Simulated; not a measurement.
# MoSbLu2, r2SCAN: a self-consistent calculation at fixed positions

Program: an electronic-structure code (development build), plane waves with its own PAW datasets. The cell is a known structure type with other elements put in, then strained and with its atoms displaced. It was generated, and needn't be a real material.

## Input

Lengths are in Å, energies in eV and positions fractional. Keys for the starting density, mixing and convergence are left out.

```yaml
crystal:
  lattice:
    - [-0.058351, 3.461705, 3.661475]
    - [3.364419, -0.034846, 3.63797]
    - [3.467746, 3.541527, -0.138173]
  atoms:
    - { symbol: Mo, position: [0.768187, 0.704936, 0.749401] }
    - { symbol: Sb, position: [0.024979, 0.967103, 0.011459] }
    - { symbol: Lu, position: [0.250395, 0.306301, 0.212587] }
    - { symbol: Lu, position: [0.52405, 0.486595, 0.520793] }
kpoints:
  mp_grid: { grid: [5, 5, 4], shift: [0.0, 0.0, 0.0] }
magnetization:
  spin_polarized: false
scf:
  occupations: { method: fermi_dirac, width: 0.0105 }
  lower_state_search: "off"
hamiltonian:
  pseudopotentials: { kind: paw }
  xc: r2scan
basis:
  ecutwfc: 500
```

## Result

- Free energy: -40953.3863 eV per cell, -10238.3466 eV per atom (its zero depends on the PAW datasets)
- Energy extrapolated to zero smearing: -40953.3850 eV per cell
- Valence electrons: 79
- k-points at the start of the run: 51
- Spin: not polarised

Electrons near each atom are the smooth valence density's integral over a sphere (radii in Å: Mo 1.40, Sb 1.40, Lu 1.40). The spheres may overlap, only waves up to 11 Å⁻¹ are summed, and the values aren't ionic charges.

| Atom | Electrons |
|---|---|
| Mo 1 | 12.50 |
| Sb 2 | 13.19 |
| Lu 3 | 23.06 |
| Lu 4 | 23.08 |

Long-wave Fourier components of the smooth valence density, as its integral over the cell times exp(-iG·r), in electrons:

| h k l | d, Å | Re | Im |
|---|---|---|---|
| 0 0 1 | 4.227 | -4.21 | -7.51 |
| 1 0 0 | 4.105 | -7.78 | -8.65 |
| 0 1 0 | 4.067 | -19.0 | -8.48 |
| 1 1 1 | 4.020 | -4.41 | 13.5 |
| 1 1 0 | 3.715 | 2.26 | 4.37 |
| 1 0 1 | 3.518 | 0.60 | -10.8 |
| 0 1 1 | 3.442 | 1.49 | 0.16 |
| 0 1 -1 | 2.595 | 42.0 | -1.39 |
| 1 0 -1 | 2.583 | 44.8 | -5.40 |
| 2 1 1 | 2.515 | 43.1 | -8.09 |
| 1 1 2 | 2.475 | 42.6 | -2.78 |
| 1 2 1 | 2.470 | 41.0 | -4.58 |
| 1 -1 0 | 2.446 | 40.9 | -3.27 |
| 1 1 -1 | 2.264 | -16.1 | -6.54 |

This state isn't known to be the ground state.
